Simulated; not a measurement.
# Lu2Cl2O4H4, a composed functional: a self-consistent calculation at fixed positions

Program: an electronic-structure code (development build), plane waves with its own PAW datasets. The cell matches entry 4315699 of the Crystallography Open Database, at 1.028 times its volume per atom.

## Input

Lengths are in Å, energies in eV and positions fractional. Keys for the starting density, mixing and convergence are left out.

```yaml
crystal:
  lattice:
    - [6.24126205, 0.0, 0.0]
    - [0.0, 3.54588948, 0.0]
    - [-1.70199264, 0.0, 6.38937331]
  atoms:
    - { symbol: Lu, position: [0.27931, 0.25, 0.10637] }
    - { symbol: Lu, position: [0.72069, 0.75, 0.89363] }
    - { symbol: Cl, position: [0.2271, 0.75, 0.4222] }
    - { symbol: Cl, position: [0.7729, 0.25, 0.5778] }
    - { symbol: O, position: [0.1052, 0.75, 0.906] }
    - { symbol: O, position: [0.8948, 0.25, 0.094] }
    - { symbol: H, position: [0.131, 0.75, 0.7645] }
    - { symbol: H, position: [0.869, 0.25, 0.2355] }
    - { symbol: O, position: [0.5412, 0.75, 0.1582] }
    - { symbol: O, position: [0.4588, 0.25, 0.8418] }
    - { symbol: H, position: [0.6442, 0.75, 0.2996] }
    - { symbol: H, position: [0.3558, 0.25, 0.7004] }
kpoints:
  mp_grid: { grid: [3, 5, 3], shift: [0.5, 0.5, 0.0] }
magnetization:
  spin_polarized: false
scf:
  occupations: { method: gaussian, width: 0.1503 }
  lower_state_search: "off"
hamiltonian:
  pseudopotentials: { kind: paw }
  xc: { exchange: r2scan, correlation: pbe }
basis:
  ecutwfc: 500
```

## Result

- Free energy: -34005.6450 eV per cell, -2833.8038 eV per atom (its zero depends on the PAW datasets)
- Energy extrapolated to zero smearing: -34005.6450 eV per cell
- Valence electrons: 92
- k-points at the start of the run: 15
- Spin: not polarised

Electrons near each atom are the smooth valence density's integral over a sphere (radii in Å: Lu 1.40, Cl 1.28, O 0.95, H 0.66). The spheres may overlap, only waves up to 11 Å⁻¹ are summed, and the values aren't ionic charges.

| Atom | Electrons |
|---|---|
| Lu 1 | 22.80 |
| Lu 2 | 22.80 |
| Cl 3 | 6.29 |
| Cl 4 | 6.29 |
| O 5 | 5.92 |
| O 6 | 5.92 |
| H 7 | 0.99 |
| H 8 | 0.99 |
| O 9 | 5.91 |
| O 10 | 5.91 |
| H 11 | 1.00 |
| H 12 | 1.00 |

Long-wave Fourier components of the smooth valence density, as its integral over the cell times exp(-iG·r), in electrons:

| h k l | d, Å | Re | Im |
|---|---|---|---|
| 0 0 1 | 6.389 | 39.8 | 0.00 |
| 1 0 0 | 6.031 | -8.30 | 0.00 |
| 1 0 -1 | 5.088 | 17.0 | 0.00 |
| 1 0 1 | 3.912 | -25.8 | 0.00 |
| 0 0 2 | 3.195 | 10.5 | 0.00 |
| 1 0 -2 | 3.182 | 25.7 | 0.00 |
| 0 1 1 | 3.100 | -15.5 | 0.00 |
| 0 1 -1 | 3.100 | 15.5 | 0.00 |
| 1 1 0 | 3.057 | -23.6 | 0.00 |
| 1 -1 0 | 3.057 | 23.6 | 0.00 |
| 2 0 -1 | 3.046 | -20.9 | 0.00 |
| 2 0 0 | 3.015 | -29.0 | 0.00 |
| 1 1 -1 | 2.909 | -20.2 | 0.00 |
| 1 -1 -1 | 2.909 | 20.2 | 0.00 |

This state isn't known to be the ground state.
